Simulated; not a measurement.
# Ba2Ti2O6, r2SCAN: a self-consistent calculation at fixed positions

Program: an electronic-structure code (development build), plane waves with its own PAW datasets. The cell matches entry 9014756 of the Crystallography Open Database, at 1.000 times its volume per atom.

## Input

Lengths are in Å, energies in eV and positions fractional. Keys for the starting density, mixing and convergence are left out.

```yaml
crystal:
  lattice:
    - [4.01495136, 4.00460004, 0.0]
    - [3.99426873, -4.00460004, 0.0]
    - [0.01034132, 0.01032131, 4.00458004]
  atoms:
    - { symbol: Ba, position: [0.0, 0.0, 0.0] }
    - { symbol: Ba, position: [0.5, 0.5, 0.0] }
    - { symbol: Ti, position: [0.486, 0.0, 0.486] }
    - { symbol: Ti, position: [0.986, 0.5, 0.486] }
    - { symbol: O, position: [0.0084, 0.5, 0.0185] }
    - { symbol: O, position: [0.5084, 0.0, 0.0185] }
    - { symbol: O, position: [0.26345, 0.75505, 0.5084] }
    - { symbol: O, position: [0.76345, 0.25505, 0.5084] }
    - { symbol: O, position: [0.26345, 0.24495, 0.5084] }
    - { symbol: O, position: [0.76345, 0.74495, 0.5084] }
kpoints:
  mp_grid: { grid: [3, 3, 5], shift: [0.5, 0.5, 0.0] }
magnetization:
  spin_polarized: true
scf:
  occupations: { method: gaussian, width: 0.022 }
hamiltonian:
  pseudopotentials: { kind: paw }
  xc: r2scan
basis:
  ecutwfc: 500
```

## Result

- Free energy: -20367.6646 eV per cell, -2036.7665 eV per atom (its zero depends on the PAW datasets)
- Energy extrapolated to zero smearing: -20367.6646 eV per cell
- Valence electrons: 80
- k-points at the start of the run: 16
- Spin: collinear, with every site's spin moment under 0.01 μB

Electrons near each atom are the smooth valence density's integral over a sphere (radii in Å: Ba 1.40, Ti 1.40, O 0.95). The spheres may overlap, only waves up to 11 Å⁻¹ are summed, and the values aren't ionic charges.

| Atom | Electrons |
|---|---|
| Ba 1 | 7.44 |
| Ba 2 | 7.44 |
| Ti 3 | 11.88 |
| Ti 4 | 11.88 |
| O 5 | 5.75 |
| O 6 | 5.75 |
| O 7 | 5.75 |
| O 8 | 5.75 |
| O 9 | 5.75 |
| O 10 | 5.75 |

Long-wave Fourier components of the smooth valence density, as its integral over the cell times exp(-iG·r), in electrons:

| h k l | d, Å | Re | Im |
|---|---|---|---|
| 1 -1 0 | 4.005 | -17.0 | -1.67 |
| 1 1 0 | 4.005 | -17.0 | -1.67 |
| 0 0 1 | 4.005 | -17.0 | -1.67 |
| 2 0 0 | 2.835 | 11.0 | 4.52 |
| 1 -1 1 | 2.835 | 11.0 | 4.52 |
| 1 1 1 | 2.835 | 11.0 | 4.52 |
| 0 2 0 | 2.828 | 11.0 | 0.00 |
| 1 1 -1 | 2.828 | 11.0 | 0.00 |
| 1 -1 -1 | 2.828 | 11.0 | 0.00 |
| 2 0 1 | 2.318 | 14.1 | -7.94 |
| 0 2 1 | 2.310 | 14.1 | -2.65 |
| 0 2 -1 | 2.310 | 14.1 | 2.65 |
| 2 0 -1 | 2.310 | 14.1 | -2.65 |
| 2 -2 0 | 2.002 | 29.4 | -1.09 |

This state isn't known to be the ground state.
